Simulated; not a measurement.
# AgCl, Hartree-Fock: a self-consistent calculation at fixed positions

Program: an electronic-structure code (development build), plane waves with its own PAW datasets. The cell is a known structure type with other elements put in, at an estimated volume. It was generated, and needn't be a real material.

## Input

Lengths are in Å, energies in eV and positions fractional. Keys for the starting density, mixing and convergence are left out.

```yaml
crystal:
  lattice:
    - [0.0, 2.841325, 2.841325]
    - [2.841325, 0.0, 2.841325]
    - [2.841325, 2.841325, 0.0]
  atoms:
    - { symbol: Ag, position: [0.0, 0.0, 0.0] }
    - { symbol: Cl, position: [0.5, 0.5, 0.5] }
kpoints:
  mp_grid: { grid: [3, 3, 3], shift: [0, 0, 0] }
magnetization:
  spin_polarized: false
scf:
  occupations: { method: fermi_dirac }
hamiltonian:
  pseudopotentials: { kind: paw }
  xc: hf
basis:
  ecutwfc: 420
```

## Result

The hybrid ran on the mesh above. Its free energy and density were then corrected to a 6×6×6 mesh, by adding the change that a PBE run showed between the two meshes.

- Free energy: -8600.4072 eV per cell, -4300.2036 eV per atom (its zero depends on the PAW datasets)
- Valence electrons: 26
- k-points at the start of the run: 4
- Spin: not polarised

Electrons near each atom are the smooth valence density's integral over a sphere (radii in Å: Ag 1.40, Cl 1.28). The spheres may overlap, only waves up to 11 Å⁻¹ are summed, and the values aren't ionic charges.

| Atom | Electrons |
|---|---|
| Ag 1 | 17.83 |
| Cl 2 | 6.28 |

Long-wave Fourier components of the smooth valence density, as its integral over the cell times exp(-iG·r), in electrons:

| h k l | d, Å | Re | Im |
|---|---|---|---|
| 0 0 1 | 3.281 | 9.51 | 0.00 |
| 0 1 0 | 3.281 | 9.51 | 0.00 |
| 1 0 0 | 3.281 | 9.51 | 0.00 |
| 1 1 1 | 3.281 | 9.51 | 0.00 |
| 0 1 1 | 2.841 | 15.5 | 0.00 |
| 1 0 1 | 2.841 | 15.5 | 0.00 |
| 1 1 0 | 2.841 | 15.5 | 0.00 |
| 0 1 -1 | 2.009 | 9.99 | 0.00 |
| 1 0 -1 | 2.009 | 9.99 | 0.00 |
| 1 1 2 | 2.009 | 9.99 | 0.00 |
| 1 2 1 | 2.009 | 9.99 | 0.00 |
| 1 -1 0 | 2.009 | 9.99 | 0.00 |
| 2 1 1 | 2.009 | 9.99 | 0.00 |
| 1 1 -1 | 1.713 | 6.10 | 0.00 |

This state isn't known to be the ground state.
